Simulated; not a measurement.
# LuI3, PBE: a self-consistent calculation at fixed positions

Program: an electronic-structure code (development build), plane waves with its own PAW datasets. The system is an isolated atom, molecule or cluster in a periodic box.

## Input

Lengths are in Å, energies in eV and positions fractional. Keys for the starting density, mixing and convergence are left out.

```yaml
crystal:
  lattice:
    - [15.55854, 0.0, 0.0]
    - [0.0, 14.721688, 0.0]
    - [0.0, 0.0, 13.001544]
  atoms:
    - { symbol: Lu, position: [0.479277673, 0.423785278, 0.429402275] }
    - { symbol: I, position: [0.505881545, 0.650171503, 0.396111871] }
    - { symbol: I, position: [0.331012165, 0.39696783, 0.603888129] }
    - { symbol: I, position: [0.668987835, 0.349828497, 0.525318377] }
kpoints:
  mp_grid: { grid: [1, 1, 1], shift: [0.0, 0.0, 0.0] }
magnetization:
  spin_polarized: false
scf:
  occupations: { method: fermi_dirac }
  lower_state_search: "off"
hamiltonian:
  pseudopotentials: { kind: paw }
  xc: pbe
basis:
  ecutwfc: 420
```

## Result

- Free energy: -37271.8535 eV per cell, -9317.9634 eV per atom (its zero depends on the PAW datasets)
- Energy extrapolated to zero smearing: -37271.8505 eV per cell
- Valence electrons: 76
- k-points at the start of the run: 1
- Spin: not polarised

Electrons near each atom are the smooth valence density's integral over a sphere (radii in Å: Lu 1.40, I 1.40). The spheres may overlap, only waves up to 11 Å⁻¹ are summed, and the values aren't ionic charges.

| Atom | Electrons |
|---|---|
| Lu 1 | 22.45 |
| I 2 | 14.99 |
| I 3 | 15.00 |
| I 4 | 14.99 |

Long-wave Fourier components of the smooth valence density, as its integral over the cell times exp(-iG·r), in electrons:

| h k l | d, Å | Re | Im |
|---|---|---|---|
| 1 0 0 | 15.559 | -56.9 | -2.41 |
| 0 1 0 | 14.722 | -54.3 | -21.0 |
| 0 0 1 | 13.002 | -64.4 | -7.44 |
| 1 1 0 | 10.693 | 42.5 | 14.0 |
| 1 -1 0 | 10.693 | 40.2 | -3.38 |
| 1 0 1 | 9.977 | 53.5 | 13.1 |
| 1 0 -1 | 9.977 | 42.5 | -14.0 |
| 0 1 1 | 9.745 | 57.5 | 25.2 |
| 0 1 -1 | 9.745 | 34.5 | 14.7 |
| 1 1 1 | 8.259 | -49.6 | -24.3 |
| 1 1 -1 | 8.259 | -26.1 | 0.19 |
| 1 -1 1 | 8.259 | -29.5 | -0.97 |
| 1 -1 -1 | 8.259 | -35.0 | 13.6 |
| 2 0 0 | 7.779 | 21.1 | 4.57 |

This state isn't known to be the ground state.
